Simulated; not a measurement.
# Cd2Sb2CaBi2Au4, r2SCAN: a self-consistent calculation at fixed positions

Program: an electronic-structure code (development build), plane waves with its own PAW datasets. The cell is a stack of two films. It was generated, and needn't be a real material.

## Input

Lengths are in Å, energies in eV and positions fractional. Keys for the starting density, mixing and convergence are left out.

```yaml
crystal:
  lattice:
    - [5.147758, 0.024788, -0.032334]
    - [2.552411, -4.626756, -0.080287]
    - [-0.07809, 0.178816, 13.118445]
  atoms:
    - { symbol: Cd, position: [0.244225, 0.254886, 0.081105] }
    - { symbol: Cd, position: [0.562215, 0.638503, 0.437069] }
    - { symbol: Sb, position: [0.22844, 0.26838, 0.366224] }
    - { symbol: Sb, position: [0.56138, 0.584556, 0.129974] }
    - { symbol: Ca, position: [0.952206, 0.934464, 0.259357] }
    - { symbol: Bi, position: [0.920152, 0.225766, 0.804033] }
    - { symbol: Bi, position: [0.153723, 0.554587, 0.881223] }
    - { symbol: Au, position: [0.359845, 0.700076, 0.634438] }
    - { symbol: Au, position: [0.384008, 0.186041, 0.615193] }
    - { symbol: Au, position: [0.51187, 0.922944, 0.853039] }
    - { symbol: Au, position: [0.850384, 0.7256, 0.608398] }
kpoints:
  mp_grid: { grid: [4, 4, 2], shift: [0.5, 0.5, 0.0] }
magnetization:
  spin_polarized: false
scf:
  occupations: { method: fermi_dirac, width: 0.0225 }
  lower_state_search: "off"
hamiltonian:
  pseudopotentials: { kind: paw }
  xc: r2scan
basis:
  ecutwfc: 500
```

## Result

- Free energy: -108831.4949 eV per cell, -9893.7723 eV per atom (its zero depends on the PAW datasets)
- Energy extrapolated to zero smearing: -108831.4922 eV per cell
- Valence electrons: 186
- k-points at the start of the run: 16
- Spin: not polarised

Electrons near each atom are the smooth valence density's integral over a sphere (radii in Å: Cd 1.40, Sb 1.40, Ca 1.40, Bi 1.40, Au 1.40). The spheres may overlap, only waves up to 11 Å⁻¹ are summed, and the values aren't ionic charges.

| Atom | Electrons |
|---|---|
| Cd 1 | 18.59 |
| Cd 2 | 18.60 |
| Sb 3 | 13.05 |
| Sb 4 | 13.03 |
| Ca 5 | 8.32 |
| Bi 6 | 12.84 |
| Bi 7 | 12.87 |
| Au 8 | 17.99 |
| Au 9 | 17.94 |
| Au 10 | 17.81 |
| Au 11 | 18.02 |

Long-wave Fourier components of the smooth valence density, as its integral over the cell times exp(-iG·r), in electrons:

| h k l | d, Å | Re | Im |
|---|---|---|---|
| 0 0 1 | 13.114 | -15.3 | 27.9 |
| 0 0 2 | 6.557 | 1.68 | -15.0 |
| 0 1 0 | 4.638 | -12.2 | 8.83 |
| 1 0 0 | 4.519 | -28.3 | -27.4 |
| 1 1 0 | 4.482 | -33.6 | -16.8 |
| 0 1 -1 | 4.411 | 18.0 | -31.9 |
| 0 0 3 | 4.371 | -5.77 | 4.40 |
| 0 1 1 | 4.335 | -8.82 | -11.3 |
| 1 0 1 | 4.276 | 11.0 | -10.4 |
| 1 1 -1 | 4.273 | 3.24 | 12.0 |
| 1 0 -1 | 4.269 | 13.0 | -5.29 |
| 1 1 1 | 4.210 | -10.5 | -6.80 |
| 0 1 -2 | 3.837 | -21.5 | -2.35 |
| 1 1 -2 | 3.743 | -25.2 | -3.80 |

This state isn't known to be the ground state.
